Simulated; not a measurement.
# O6B2RbCsNa4, PBE: a self-consistent calculation at fixed positions

Program: an electronic-structure code (development build), plane waves with its own PAW datasets. The cell is a crystal's, with a point defect. It was generated, and needn't be a real material.

## Input

Lengths are in Å, energies in eV and positions fractional. Keys for the starting density, mixing and convergence are left out.

```yaml
crystal:
  lattice:
    - [6.41096, -0.09789, -0.059975]
    - [-0.090597, 5.879919, 0.050111]
    - [-0.053632, 0.048418, 5.597425]
  atoms:
    - { symbol: O, position: [0.242607, 0.948689, 0.651161] }
    - { symbol: O, position: [0.254928, 0.542865, 0.648571] }
    - { symbol: O, position: [0.745335, 0.049899, 0.353426] }
    - { symbol: O, position: [0.751884, 0.450286, 0.353308] }
    - { symbol: B, position: [0.25227, 0.759211, 0.780044] }
    - { symbol: B, position: [0.744422, 0.256083, 0.229714] }
    - { symbol: O, position: [0.247958, 0.746939, 0.026407] }
    - { symbol: O, position: [0.757201, 0.247077, 0.966882] }
    - { symbol: Rb, position: [0.75425, 0.753694, 0.871444] }
    - { symbol: Cs, position: [0.244716, 0.231945, 0.134585] }
    - { symbol: Na, position: [0.479466, 0.749857, 0.361767] }
    - { symbol: Na, position: [0.023584, 0.756782, 0.364484] }
    - { symbol: Na, position: [0.975822, 0.248629, 0.635819] }
    - { symbol: Na, position: [0.512284, 0.248921, 0.643968] }
kpoints:
  mp_grid: { grid: [3, 3, 3], shift: [0.5, 0.0, 0.0] }
magnetization:
  spin_polarized: false
scf:
  occupations: { method: fermi_dirac }
  lower_state_search: "off"
hamiltonian:
  pseudopotentials: { kind: paw }
  xc: pbe
basis:
  ecutwfc: 420
```

## Result

- Free energy: -18612.0735 eV per cell, -1329.4338 eV per atom (its zero depends on the PAW datasets)
- Energy extrapolated to zero smearing: -18612.0735 eV per cell
- Valence electrons: 96
- k-points at the start of the run: 14
- Spin: not polarised

Electrons near each atom are the smooth valence density's integral over a sphere (radii in Å: O 0.95, B 1.15, Rb 1.40, Cs 1.40, Na 1.40). The spheres may overlap, only waves up to 11 Å⁻¹ are summed, and the values aren't ionic charges.

| Atom | Electrons |
|---|---|
| O 1 | 5.89 |
| O 2 | 5.74 |
| O 3 | 5.82 |
| O 4 | 5.86 |
| B 5 | 5.27 |
| B 6 | 5.14 |
| O 7 | 5.83 |
| O 8 | 5.74 |
| Rb 9 | 7.47 |
| Cs 10 | 6.73 |
| Na 11 | 8.36 |
| Na 12 | 8.36 |
| Na 13 | 8.39 |
| Na 14 | 8.37 |

Long-wave Fourier components of the smooth valence density, as its integral over the cell times exp(-iG·r), in electrons:

| h k l | d, Å | Re | Im |
|---|---|---|---|
| 1 0 0 | 6.408 | 0.54 | 0.05 |
| 0 1 0 | 5.877 | 1.25 | 0.31 |
| 0 0 1 | 5.596 | -13.3 | 0.80 |
| 1 -1 0 | 4.399 | -13.3 | -0.27 |
| 1 1 0 | 4.267 | 14.4 | -0.36 |
| 1 0 -1 | 4.254 | -7.77 | 0.64 |
| 1 0 1 | 4.177 | 8.16 | 0.69 |
| 0 1 1 | 4.087 | 8.90 | 0.53 |
| 0 1 -1 | 4.019 | -8.39 | 1.15 |
| 1 -1 -1 | 3.501 | 1.32 | -1.17 |
| 1 -1 1 | 3.417 | 1.21 | 0.91 |
| 1 1 -1 | 3.393 | -0.90 | 0.42 |
| 1 1 1 | 3.393 | -2.66 | -0.75 |
| 2 0 0 | 3.204 | -12.9 | 0.70 |

This state isn't known to be the ground state.
